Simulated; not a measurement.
# ZrC2, HSE06: a self-consistent calculation at fixed positions

Program: an electronic-structure code (development build), plane waves with its own PAW datasets. The cell is a known structure type with other elements put in, then strained and with its atoms displaced. It was generated, and needn't be a real material.

## Input

Lengths are in Å, energies in eV and positions fractional. Keys for the starting density, mixing and convergence are left out.

```yaml
crystal:
  lattice:
    - [-1.784266, 1.738779, 2.260984]
    - [1.689587, -1.799198, 2.233891]
    - [1.80862, 1.823552, -2.308763]
  atoms:
    - { symbol: Zr, position: [0.00179, 0.982557, 0.997254] }
    - { symbol: C, position: [0.765066, 0.258491, 0.50539] }
    - { symbol: C, position: [0.261893, 0.758686, 0.510183] }
kpoints:
  mp_grid: { grid: [4, 4, 5], shift: [0, 0, 0] }
magnetization:
  spin_polarized: false
scf:
  occupations: { method: fermi_dirac }
hamiltonian:
  pseudopotentials: { kind: paw }
  xc: hse06
basis:
  ecutwfc: 420
```

## Result

The hybrid ran on the mesh above. Its free energy and density were then corrected to a 6×7×7 mesh, by adding the change that a PBE run showed between the two meshes.

- Free energy: -4681.3063 eV per cell, -1560.4354 eV per atom (its zero depends on the PAW datasets)
- Valence electrons: 20
- k-points at the start of the run: 42
- Spin: not polarised

Electrons near each atom are the smooth valence density's integral over a sphere (radii in Å: Zr 1.40, C 1.06). The spheres may overlap, only waves up to 11 Å⁻¹ are summed, and the values aren't ionic charges.

| Atom | Electrons |
|---|---|
| Zr 1 | 11.47 |
| C 2 | 3.99 |
| C 3 | 3.96 |

Long-wave Fourier components of the smooth valence density, as its integral over the cell times exp(-iG·r), in electrons:

| h k l | d, Å | Re | Im |
|---|---|---|---|
| 0 1 -1 | 2.827 | 5.65 | 0.54 |
| 1 0 -1 | 2.817 | 5.46 | -0.15 |
| 1 0 0 | 2.755 | 5.44 | -0.05 |
| 0 1 0 | 2.704 | 5.21 | 0.60 |
| 0 0 1 | 2.511 | 1.00 | 0.27 |
| 1 -1 0 | 2.479 | 0.92 | -0.46 |
| 1 1 -1 | 2.245 | 0.76 | 0.62 |
| 1 -1 1 | 1.781 | 4.07 | -0.38 |
| 1 -1 -1 | 1.748 | 3.82 | -0.25 |
| 1 1 -2 | 1.716 | 3.81 | 0.08 |
| 2 0 -1 | 1.674 | 3.52 | -0.26 |
| 0 2 -1 | 1.655 | 3.36 | 0.29 |
| 1 1 0 | 1.635 | 3.19 | -0.02 |
| 0 1 -2 | 1.524 | 1.45 | 0.05 |

This state isn't known to be the ground state.
